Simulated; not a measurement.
# Cu2F6, PBEsol: a self-consistent calculation at fixed positions

Program: an electronic-structure code (development build), plane waves with its own PAW datasets. The cell is a known structure type with other elements put in, at an estimated volume. It was generated, and needn't be a real material.

## Input

Lengths are in Å, energies in eV and positions fractional. Keys for the starting density, mixing and convergence are left out.

```yaml
crystal:
  lattice:
    - [3.6508028, 0.0, 0.0]
    - [0.0, 3.6508028, 0.0]
    - [0.0, 0.0, 7.30160559]
  atoms:
    - { symbol: Cu, position: [0.0, 0.0, 0.0], spin: 2.0 }
    - { symbol: Cu, position: [0.0, 0.0, 0.5], spin: 2.0 }
    - { symbol: F, position: [0.5, 0.0, 0.0] }
    - { symbol: F, position: [0.5, 0.0, 0.5] }
    - { symbol: F, position: [0.0, 0.5, 0.0] }
    - { symbol: F, position: [0.0, 0.5, 0.5] }
    - { symbol: F, position: [0.0, 0.0, 0.25] }
    - { symbol: F, position: [0.0, 0.0, 0.75] }
kpoints:
  mp_grid: { grid: [5, 5, 3], shift: [0.0, 0.0, 0.0] }
magnetization:
  spin_polarized: true
scf:
  occupations: { method: fermi_dirac, width: 0.0422 }
hamiltonian:
  pseudopotentials: { kind: paw }
  xc: pbesol
basis:
  ecutwfc: 420
```

## Result

- Free energy: -17973.7170 eV per cell, -2246.7146 eV per atom (its zero depends on the PAW datasets)
- Energy extrapolated to zero smearing: -17973.7101 eV per cell
- Valence electrons: 80
- k-points at the start of the run: 12
- Spin: collinear, with every site's spin moment under 0.01 μB

Electrons near each atom are the smooth valence density's integral over a sphere (radii in Å: Cu 1.40, F 0.96). The spheres may overlap, only waves up to 11 Å⁻¹ are summed, and the values aren't ionic charges.

| Atom | Electrons |
|---|---|
| Cu 1 | 20.22 |
| Cu 2 | 20.22 |
| F 3 | 6.71 |
| F 4 | 6.71 |
| F 5 | 6.71 |
| F 6 | 6.71 |
| F 7 | 6.71 |
| F 8 | 6.71 |

Long-wave Fourier components of the smooth valence density, as its integral over the cell times exp(-iG·r), in electrons:

| h k l | d, Å | Re | Im |
|---|---|---|---|
| 0 1 0 | 3.651 | 42.4 | 0.00 |
| 1 0 0 | 3.651 | 42.4 | 0.00 |
| 0 0 2 | 3.651 | 42.4 | 0.00 |
| 1 1 0 | 2.582 | 16.5 | 0.00 |
| 1 -1 0 | 2.582 | 16.5 | 0.00 |
| 0 1 2 | 2.582 | 16.5 | 0.00 |
| 0 1 -2 | 2.582 | 16.5 | 0.00 |
| 1 0 2 | 2.582 | 16.5 | 0.00 |
| 1 0 -2 | 2.582 | 16.5 | 0.00 |
| 1 1 2 | 2.108 | -1.57 | 0.00 |
| 1 1 -2 | 2.108 | -1.57 | 0.00 |
| 1 -1 2 | 2.108 | -1.57 | 0.00 |
| 1 -1 -2 | 2.108 | -1.57 | 0.00 |
| 0 2 0 | 1.825 | 42.3 | 0.00 |

This state isn't known to be the ground state.
